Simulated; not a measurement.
# B4P2Ni10, PBE: a self-consistent calculation at fixed positions

Program: an electronic-structure code (development build), plane waves with its own PAW datasets. The cell is a known structure type with other elements put in, then strained and with its atoms displaced. It was generated, and needn't be a real material.

## Input

Lengths are in Å, energies in eV and positions fractional. Keys for the starting density, mixing and convergence are left out.

```yaml
crystal:
  lattice:
    - [-0.000332, 5.419619, -0.01141]
    - [5.414555, -0.000332, -0.000974]
    - [2.708029, 2.720396, -5.112966]
  atoms:
    - { symbol: B, position: [0.866308, 0.37122, 0.012498] }
    - { symbol: B, position: [0.389668, 0.115244, 0.00379] }
    - { symbol: B, position: [0.116003, 0.637692, 0.979819] }
    - { symbol: B, position: [0.631603, 0.856663, 0.015822] }
    - { symbol: P, position: [0.24205, 0.217174, 0.494554] }
    - { symbol: P, position: [0.73914, 0.753165, 0.513696] }
    - { symbol: Ni, position: [0.021535, 0.030011, 0.987368] }
    - { symbol: Ni, position: [0.531572, 0.479312, 0.005616] }
    - { symbol: Ni, position: [0.808528, 0.303358, 0.702875] }
    - { symbol: Ni, position: [0.315644, 0.457294, 0.718916] }
    - { symbol: Ni, position: [0.441709, 0.938672, 0.721347] }
    - { symbol: Ni, position: [0.989444, 0.81201, 0.70478] }
    - { symbol: Ni, position: [0.691455, 0.501026, 0.288514] }
    - { symbol: Ni, position: [0.183265, 0.697871, 0.312547] }
    - { symbol: Ni, position: [0.026257, 0.163731, 0.295372] }
    - { symbol: Ni, position: [0.531417, 0.043367, 0.283912] }
kpoints:
  mp_grid: { grid: [4, 4, 4], shift: [0.0, 0.0, 0.5] }
magnetization:
  spin_polarized: false
scf:
  occupations: { method: fermi_dirac }
  lower_state_search: "off"
hamiltonian:
  pseudopotentials: { kind: paw }
  xc: pbe
basis:
  ecutwfc: 420
```

## Result

- Free energy: -60536.2610 eV per cell, -3783.5163 eV per atom (its zero depends on the PAW datasets)
- Energy extrapolated to zero smearing: -60536.1358 eV per cell
- Valence electrons: 202
- k-points at the start of the run: 32
- Spin: not polarised

Electrons near each atom are the smooth valence density's integral over a sphere (radii in Å: B 1.15, P 1.39, Ni 1.38). The spheres may overlap, only waves up to 11 Å⁻¹ are summed, and the values aren't ionic charges.

| Atom | Electrons |
|---|---|
| B 1 | 3.30 |
| B 2 | 3.08 |
| B 3 | 3.08 |
| B 4 | 2.95 |
| P 5 | 5.66 |
| P 6 | 5.41 |
| Ni 7 | 18.43 |
| Ni 8 | 18.52 |
| Ni 9 | 18.12 |
| Ni 10 | 18.18 |
| Ni 11 | 18.43 |
| Ni 12 | 18.51 |
| Ni 13 | 18.20 |
| Ni 14 | 18.04 |
| Ni 15 | 18.35 |
| Ni 16 | 18.56 |

Long-wave Fourier components of the smooth valence density, as its integral over the cell times exp(-iG·r), in electrons:

| h k l | d, Å | Re | Im |
|---|---|---|---|
| 0 0 1 | 5.107 | 1.11 | 1.52 |
| 1 0 1 | 4.796 | 2.21 | 4.38 |
| 0 1 1 | 4.785 | -5.67 | -6.75 |
| 0 1 0 | 4.783 | 3.40 | -5.96 |
| 1 0 0 | 4.779 | 1.27 | -2.19 |
| 1 -1 0 | 3.831 | 2.14 | -10.7 |
| 1 1 1 | 3.830 | 3.63 | -5.37 |
| 1 1 2 | 3.069 | 18.7 | -0.21 |
| 1 -1 1 | 3.068 | 23.8 | -0.97 |
| 1 -1 -1 | 3.060 | 31.8 | -2.72 |
| 1 1 0 | 3.059 | 35.1 | -7.72 |
| 1 0 2 | 2.888 | 8.05 | 6.12 |
| 0 1 2 | 2.883 | -3.64 | 1.27 |
| 0 1 -1 | 2.882 | 3.98 | -4.31 |

This state isn't known to be the ground state.
